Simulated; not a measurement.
# Ce2C4B4, a composed functional: a self-consistent calculation at fixed positions

Program: an electronic-structure code (development build), plane waves with its own PAW datasets. The cell is strained, with displaced atoms. It was generated, and needn't be a real material.

## Input

Lengths are in Å, energies in eV and positions fractional. Keys for the starting density, mixing and convergence are left out.

```yaml
crystal:
  lattice:
    - [5.305939, -0.006785, -0.029609]
    - [-0.006785, 5.305253, 0.007931]
    - [-0.021095, 0.00565, 3.757188]
  atoms:
    - { symbol: Ce, position: [0.009429, 0.974158, 0.989237], spin: 1.0 }
    - { symbol: Ce, position: [0.500001, 0.534261, 0.001449], spin: -1.0 }
    - { symbol: C, position: [0.182123, 0.645721, 0.553055] }
    - { symbol: C, position: [0.360993, 0.167669, 0.481854] }
    - { symbol: C, position: [0.827685, 0.322398, 0.481889] }
    - { symbol: C, position: [0.714318, 0.843915, 0.411713] }
    - { symbol: B, position: [0.37888, 0.869518, 0.480826] }
    - { symbol: B, position: [0.131273, 0.376115, 0.538944] }
    - { symbol: B, position: [0.636671, 0.181288, 0.490879] }
    - { symbol: B, position: [0.879484, 0.649678, 0.501731] }
kpoints:
  mp_grid: { grid: [4, 4, 5], shift: [0.5, 0.5, 0.5] }
magnetization:
  spin_polarized: true
scf:
  occupations: { method: gaussian, width: 0.02 }
hamiltonian:
  pseudopotentials: { kind: paw }
  xc:
    exchange: { pbe: { weight: 1.0, kappa: 1.012, mu: 0.2539 } }
    correlation: lyp
basis:
  ecutwfc: 420
```

## Result

- Free energy: -14862.7801 eV per cell, -1486.2780 eV per atom (its zero depends on the PAW datasets)
- Energy extrapolated to zero smearing: -14862.7796 eV per cell
- Valence electrons: 52
- k-points at the start of the run: 40
- Spin: collinear
- Total spin moment of the cell: about -0.2 μB

Electrons near each atom are the smooth valence density's integral over a sphere (radii in Å: Ce 1.40, C 1.06, B 1.15). The spheres may overlap, only waves up to 11 Å⁻¹ are summed, and the values aren't ionic charges. The spin moments are the program's own, from other spheres that don't overlap.

| Atom | Electrons | Spin moment, μB |
|---|---|---|
| Ce 1 | 9.54 | -0.10 |
| Ce 2 | 9.54 | -0.07 |
| C 3 | 4.48 | 0.00 |
| C 4 | 4.35 | 0.00 |
| C 5 | 4.53 | 0.00 |
| C 6 | 4.32 | 0.00 |
| B 7 | 3.55 | 0.00 |
| B 8 | 3.82 | 0.00 |
| B 9 | 4.40 | 0.00 |
| B 10 | 3.98 | 0.00 |

Long-wave Fourier components of the smooth valence density, as its integral over the cell times exp(-iG·r), in electrons:

| h k l | d, Å | Re | Im |
|---|---|---|---|
| 1 0 0 | 5.306 | 0.10 | 0.17 |
| 0 1 0 | 5.305 | -0.36 | 2.60 |
| 0 0 1 | 3.757 | -5.71 | -0.77 |
| 1 -1 0 | 3.756 | 6.37 | -0.31 |
| 1 1 0 | 3.747 | 7.12 | 1.36 |
| 1 0 -1 | 3.082 | -2.46 | -2.23 |
| 0 1 1 | 3.070 | 0.65 | 1.31 |
| 0 1 -1 | 3.062 | 0.25 | 4.08 |
| 1 0 1 | 3.050 | 2.19 | 0.90 |
| 1 -1 -1 | 2.670 | 11.2 | 1.33 |
| 1 1 -1 | 2.661 | 11.0 | -3.12 |
| 2 0 0 | 2.653 | 1.87 | 1.03 |
| 0 2 0 | 2.653 | 1.47 | -0.25 |
| 1 1 1 | 2.645 | 9.79 | -0.38 |

This state isn't known to be the ground state. An open f shell has many self-consistent states, and a run often ends in a higher one.
